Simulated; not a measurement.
# Pd2Eu, PBE: a self-consistent calculation at fixed positions

Program: an electronic-structure code (development build), plane waves with its own PAW datasets. The cell is strained, with displaced atoms. It was generated, and needn't be a real material.

## Input

Lengths are in Å, energies in eV and positions fractional. Keys for the starting density, mixing and convergence are left out.

```yaml
crystal:
  lattice:
    - [-0.010159, 4.131233, -0.005119]
    - [4.110971, -0.010159, 0.013422]
    - [2.03477, 2.066501, -4.791608]
  atoms:
    - { symbol: Pd, position: [0.769004, 0.264488, 0.485279] }
    - { symbol: Pd, position: [0.187503, 0.713502, 0.529084] }
    - { symbol: Eu, position: [0.952308, 0.026086, 0.000291] }
kpoints:
  mp_grid: { grid: [5, 5, 4], shift: [0.5, 0.5, 0.5] }
magnetization:
  spin_polarized: false
scf:
  occupations: { method: fermi_dirac }
  lower_state_search: "off"
hamiltonian:
  pseudopotentials: { kind: paw }
  xc: pbe
basis:
  ecutwfc: 420
```

## Result

- Free energy: -22706.3924 eV per cell, -7568.7975 eV per atom (its zero depends on the PAW datasets)
- Energy extrapolated to zero smearing: -22705.9157 eV per cell
- Valence electrons: 53
- k-points at the start of the run: 50
- Spin: not polarised

Electrons near each atom are the smooth valence density's integral over a sphere (radii in Å: Pd 1.40, Eu 1.40). The spheres may overlap, only waves up to 11 Å⁻¹ are summed, and the values aren't ionic charges.

| Atom | Electrons |
|---|---|
| Pd 1 | 17.14 |
| Pd 2 | 17.14 |
| Eu 3 | 14.66 |

Long-wave Fourier components of the smooth valence density, as its integral over the cell times exp(-iG·r), in electrons:

| h k l | d, Å | Re | Im |
|---|---|---|---|
| 0 0 1 | 4.796 | -16.9 | 1.34 |
| 1 0 1 | 3.798 | 7.78 | 3.07 |
| 1 0 0 | 3.791 | 17.8 | 4.32 |
| 0 1 0 | 3.787 | 6.93 | -2.17 |
| 0 1 1 | 3.770 | 11.8 | -1.86 |
| 1 -1 0 | 2.921 | -14.1 | 2.74 |
| 1 1 1 | 2.907 | -12.1 | -2.23 |
| 0 1 -1 | 2.532 | 13.8 | -0.63 |
| 1 0 2 | 2.531 | 7.39 | 2.34 |
| 1 0 -1 | 2.525 | 0.25 | 1.02 |
| 0 1 2 | 2.516 | 10.2 | -1.39 |
| 1 -1 1 | 2.502 | 26.9 | 4.03 |
| 1 1 0 | 2.489 | 25.5 | 4.75 |
| 1 -1 -1 | 2.488 | 26.1 | 5.76 |

This state isn't known to be the ground state.
